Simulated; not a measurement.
# PdHgCl6Cs2, LDA: a self-consistent calculation at fixed positions

Program: an electronic-structure code (development build), plane waves with its own PAW datasets. The cell is strained, with displaced atoms. It was generated, and needn't be a real material.

## Input

Lengths are in Å, energies in eV and positions fractional. Keys for the starting density, mixing and convergence are left out.

```yaml
crystal:
  lattice:
    - [-0.018748, 7.373887, -0.01161]
    - [7.362272, -0.018748, -0.014623]
    - [3.682459, 3.686063, -5.445307]
  atoms:
    - { symbol: Pd, position: [0.02201, 0.004248, 0.996079] }
    - { symbol: Hg, position: [0.496408, 0.497685, 0.998517] }
    - { symbol: Cl, position: [0.28581, 0.302345, 0.427988] }
    - { symbol: Cl, position: [0.693981, 0.715937, 0.586572] }
    - { symbol: Cs, position: [0.741128, 0.241293, 0.528094] }
    - { symbol: Cs, position: [0.263434, 0.749693, 0.501147] }
    - { symbol: Cl, position: [0.223305, 0.222208, 0.995361] }
    - { symbol: Cl, position: [0.22488, 0.796457, 0.977637] }
    - { symbol: Cl, position: [0.793642, 0.798428, 0.002529] }
    - { symbol: Cl, position: [0.770836, 0.199185, 0.023071] }
kpoints:
  mp_grid: { grid: [3, 3, 4], shift: [0.5, 0.5, 0.0] }
magnetization:
  spin_polarized: false
scf:
  occupations: { method: fermi_dirac }
  lower_state_search: "off"
hamiltonian:
  pseudopotentials: { kind: paw }
  xc: lda
basis:
  ecutwfc: 420
```

## Result

- Free energy: -37652.6226 eV per cell, -3765.2623 eV per atom (its zero depends on the PAW datasets)
- Energy extrapolated to zero smearing: -37652.6224 eV per cell
- Valence electrons: 98
- k-points at the start of the run: 19
- Spin: not polarised

Electrons near each atom are the smooth valence density's integral over a sphere (radii in Å: Pd 1.40, Hg 1.40, Cl 1.28, Cs 1.40). The spheres may overlap, only waves up to 11 Å⁻¹ are summed, and the values aren't ionic charges.

| Atom | Electrons |
|---|---|
| Pd 1 | 17.73 |
| Hg 2 | 18.66 |
| Cl 3 | 6.18 |
| Cl 4 | 6.24 |
| Cs 5 | 6.66 |
| Cs 6 | 6.66 |
| Cl 7 | 6.30 |
| Cl 8 | 6.32 |
| Cl 9 | 6.25 |
| Cl 10 | 6.20 |

Long-wave Fourier components of the smooth valence density, as its integral over the cell times exp(-iG·r), in electrons:

| h k l | d, Å | Re | Im |
|---|---|---|---|
| 1 0 1 | 6.110 | 1.99 | -2.45 |
| 0 1 1 | 6.106 | 1.61 | -0.37 |
| 1 0 0 | 6.092 | -1.65 | -2.89 |
| 0 1 0 | 6.083 | 2.06 | -0.63 |
| 0 0 1 | 5.432 | 33.0 | 2.17 |
| 1 -1 0 | 5.223 | 32.2 | 0.42 |
| 1 1 1 | 5.197 | 32.3 | 0.51 |
| 1 -1 -1 | 3.766 | 28.9 | -2.70 |
| 1 1 2 | 3.765 | 29.1 | -0.48 |
| 1 -1 1 | 3.764 | 29.9 | -2.50 |
| 1 1 0 | 3.746 | 29.4 | -0.40 |
| 2 0 1 | 3.687 | 28.2 | -2.22 |
| 0 2 1 | 3.681 | 28.9 | -0.76 |
| 0 1 2 | 3.255 | 5.49 | -0.92 |

This state isn't known to be the ground state.
